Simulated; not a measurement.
# Ag2Sn2Dy2S2LaK, PBE: a self-consistent calculation at fixed positions

Program: an electronic-structure code (development build), plane waves with its own PAW datasets. The cell is a stack of two films. It was generated, and needn't be a real material.

## Input

Lengths are in Å, energies in eV and positions fractional. Keys for the starting density, mixing and convergence are left out.

```yaml
crystal:
  lattice:
    - [7.677538, 0.061298, 0.008632]
    - [0.036428, 4.482866, -0.077007]
    - [0.009901, -0.148631, 8.418387]
  atoms:
    - { symbol: Ag, position: [0.303081, 0.052722, 0.076243] }
    - { symbol: Ag, position: [0.815679, 0.548332, 0.24717] }
    - { symbol: Sn, position: [0.708011, 0.066008, 0.076112] }
    - { symbol: Sn, position: [0.233593, 0.591624, 0.256952] }
    - { symbol: Dy, position: [0.995735, 0.039984, 0.403623] }
    - { symbol: Dy, position: [0.505502, 0.086567, 0.405808] }
    - { symbol: S, position: [0.177976, 0.61114, 0.648087] }
    - { symbol: S, position: [0.766611, 0.109582, 0.64098] }
    - { symbol: La, position: [0.051315, 0.084898, 0.836375] }
    - { symbol: K, position: [0.543533, 0.601959, 0.864589] }
kpoints:
  mp_grid: { grid: [3, 4, 2], shift: [0.5, 0.5, 0.5] }
magnetization:
  spin_polarized: false
scf:
  occupations: { method: fermi_dirac }
  lower_state_search: "off"
hamiltonian:
  pseudopotentials: { kind: paw }
  xc: pbe
basis:
  ecutwfc: 420
```

## Result

- Free energy: -58031.4973 eV per cell, -5803.1497 eV per atom (its zero depends on the PAW datasets)
- Energy extrapolated to zero smearing: -58030.6589 eV per cell
- Valence electrons: 138
- k-points at the start of the run: 12
- Spin: not polarised

Electrons near each atom are the smooth valence density's integral over a sphere (radii in Å: Ag 1.40, Sn 1.40, Dy 1.40, S 1.32, La 1.40, K 1.40). The spheres may overlap, only waves up to 11 Å⁻¹ are summed, and the values aren't ionic charges.

| Atom | Electrons |
|---|---|
| Ag 1 | 18.15 |
| Ag 2 | 18.10 |
| Sn 3 | 12.32 |
| Sn 4 | 12.33 |
| Dy 5 | 17.92 |
| Dy 6 | 17.82 |
| S 7 | 5.26 |
| S 8 | 5.36 |
| La 9 | 8.23 |
| K 10 | 7.89 |

Long-wave Fourier components of the smooth valence density, as its integral over the cell times exp(-iG·r), in electrons:

| h k l | d, Å | Re | Im |
|---|---|---|---|
| 0 0 1 | 8.415 | 0.08 | -43.2 |
| 1 0 0 | 7.677 | 3.22 | 0.10 |
| 1 0 1 | 5.679 | -7.40 | -5.54 |
| 1 0 -1 | 5.664 | -12.5 | -3.58 |
| 0 1 0 | 4.480 | 29.8 | -10.2 |
| 0 0 2 | 4.207 | -5.58 | 11.9 |
| 0 1 -1 | 4.013 | -1.50 | 5.34 |
| 0 1 1 | 3.899 | -3.48 | -0.64 |
| 1 1 0 | 3.897 | 0.59 | -2.03 |
| 1 -1 0 | 3.843 | -7.02 | -8.92 |
| 2 0 0 | 3.838 | -6.61 | 3.90 |
| 1 0 2 | 3.694 | -16.0 | -2.18 |
| 1 0 -2 | 3.685 | -10.7 | -7.75 |
| 1 1 -1 | 3.576 | -7.83 | -30.0 |

This state isn't known to be the ground state.
